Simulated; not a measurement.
# Ag3SI, PBE0: a self-consistent calculation at fixed positions

Program: an electronic-structure code (development build), plane waves with its own PAW datasets. The cell is strained, with displaced atoms. It was generated, and needn't be a real material.

## Input

Lengths are in Å, energies in eV and positions fractional. Keys for the starting density, mixing and convergence are left out.

```yaml
crystal:
  lattice:
    - [4.666451, -0.028554, -0.026331]
    - [-0.028554, 4.762514, 0.082124]
    - [-0.026331, 0.082124, 4.99344]
  atoms:
    - { symbol: Ag, position: [0.557189, 0.883785, 0.026583] }
    - { symbol: Ag, position: [0.02908, 0.51578, 0.906044] }
    - { symbol: Ag, position: [0.889739, 0.991603, 0.520016] }
    - { symbol: S, position: [0.028385, 0.023664, 0.029029] }
    - { symbol: I, position: [0.502141, 0.529777, 0.488795] }
kpoints:
  mp_grid: { grid: [2, 2, 2], shift: [0, 0, 0] }
magnetization:
  spin_polarized: false
scf:
  occupations: { method: fermi_dirac, width: 0.0141 }
hamiltonian:
  pseudopotentials: { kind: paw }
  xc: pbe0
basis:
  ecutwfc: 420
```

## Result

The hybrid ran on the mesh above. Its free energy and density were then corrected to a 4×4×4 mesh, by adding the change that a PBE run showed between the two meshes.

- Free energy: -31199.6061 eV per cell, -6239.9212 eV per atom (its zero depends on the PAW datasets)
- Valence electrons: 80
- k-points at the start of the run: 8
- Spin: not polarised

Electrons near each atom are the smooth valence density's integral over a sphere (radii in Å: Ag 1.40, S 1.32, I 1.40). The spheres may overlap, only waves up to 11 Å⁻¹ are summed, and the values aren't ionic charges.

| Atom | Electrons |
|---|---|
| Ag 1 | 18.20 |
| Ag 2 | 18.09 |
| Ag 3 | 18.03 |
| S 4 | 5.57 |
| I 5 | 15.13 |

Long-wave Fourier components of the smooth valence density, as its integral over the cell times exp(-iG·r), in electrons:

| h k l | d, Å | Re | Im |
|---|---|---|---|
| 0 0 1 | 4.991 | 3.99 | 6.54 |
| 0 1 0 | 4.760 | 2.95 | 14.9 |
| 1 0 0 | 4.666 | 3.75 | 12.2 |
| 0 1 1 | 3.504 | 0.03 | -0.54 |
| 1 0 -1 | 3.427 | 1.34 | -18.0 |
| 1 0 1 | 3.391 | 3.27 | 4.47 |
| 0 1 -1 | 3.388 | -1.57 | 14.2 |
| 1 -1 0 | 3.352 | 5.07 | 23.1 |
| 1 1 0 | 3.313 | -2.02 | 4.88 |
| 1 -1 -1 | 2.824 | -32.7 | 8.17 |
| 1 1 1 | 2.780 | -40.2 | -12.9 |
| 1 -1 1 | 2.743 | -31.1 | -3.03 |
| 1 1 -1 | 2.740 | -32.1 | -3.87 |
| 0 0 2 | 2.495 | 34.9 | 4.34 |

This state isn't known to be the ground state.
